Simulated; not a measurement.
# K2Cl6Pt, PBE: a self-consistent calculation at fixed positions

Program: an electronic-structure code (development build), plane waves with its own PAW datasets. The cell is a crystal's, with a point defect. It was generated, and needn't be a real material.

## Input

Lengths are in Å, energies in eV and positions fractional. Keys for the starting density, mixing and convergence are left out.

```yaml
crystal:
  lattice:
    - [-0.057474, 4.658916, 4.862517]
    - [4.890703, -0.108445, 4.913488]
    - [4.890591, 4.709775, -0.108333]
  atoms:
    - { symbol: K, position: [0.25073, 0.251226, 0.249716] }
    - { symbol: K, position: [0.7597, 0.751257, 0.739501] }
    - { symbol: Cl, position: [0.999274, 0.000161, 0.992365] }
    - { symbol: Pt, position: [0.759203, 0.235409, 0.237343] }
    - { symbol: Cl, position: [0.237661, 0.768759, 0.233476] }
    - { symbol: Cl, position: [0.227985, 0.764385, 0.770642] }
    - { symbol: Cl, position: [0.758031, 0.236698, 0.767556] }
    - { symbol: Cl, position: [0.228001, 0.233042, 0.766386] }
    - { symbol: Cl, position: [0.758178, 0.764994, 0.232184] }
kpoints:
  mp_grid: { grid: [3, 3, 3], shift: [0.0, 0.0, 0.5] }
magnetization:
  spin_polarized: false
scf:
  occupations: { method: fermi_dirac }
  lower_state_search: "off"
hamiltonian:
  pseudopotentials: { kind: paw }
  xc: pbe
basis:
  ecutwfc: 420
```

## Result

- Free energy: -22076.9480 eV per cell, -2452.9942 eV per atom (its zero depends on the PAW datasets)
- Energy extrapolated to zero smearing: -22076.8632 eV per cell
- Valence electrons: 78
- k-points at the start of the run: 14
- Spin: not polarised

Electrons near each atom are the smooth valence density's integral over a sphere (radii in Å: K 1.40, Cl 1.28, Pt 1.40). The spheres may overlap, only waves up to 11 Å⁻¹ are summed, and the values aren't ionic charges.

| Atom | Electrons |
|---|---|
| K 1 | 7.81 |
| K 2 | 7.81 |
| Cl 3 | 6.38 |
| Pt 4 | 16.76 |
| Cl 5 | 6.15 |
| Cl 6 | 6.24 |
| Cl 7 | 6.17 |
| Cl 8 | 6.16 |
| Cl 9 | 6.14 |

Long-wave Fourier components of the smooth valence density, as the integral over the cell of the density times exp(-iG·r), in electrons:

| h k l | d, Å | Re | Im |
|---|---|---|---|
| 0 1 0 | 5.680 | 9.82 | -9.59 |
| 0 0 1 | 5.677 | 9.53 | -9.46 |
| 1 0 0 | 5.597 | 9.43 | 9.72 |
| 1 1 1 | 5.510 | 9.52 | -9.18 |
| 1 1 0 | 4.940 | 11.7 | 0.78 |
| 0 1 1 | 4.919 | -7.03 | -1.66 |
| 1 0 1 | 4.736 | 11.5 | 1.01 |
| 1 0 -1 | 3.506 | -1.10 | -0.41 |
| 0 1 -1 | 3.477 | 15.2 | -0.25 |
| 1 2 1 | 3.465 | -1.00 | -2.58 |
| 1 -1 0 | 3.433 | -1.04 | 0.80 |
| 1 1 2 | 3.391 | -0.97 | -0.36 |
| 2 1 1 | 3.364 | 14.8 | -0.17 |
| 1 1 -1 | 3.000 | 3.92 | 7.10 |

This state isn't known to be the ground state.
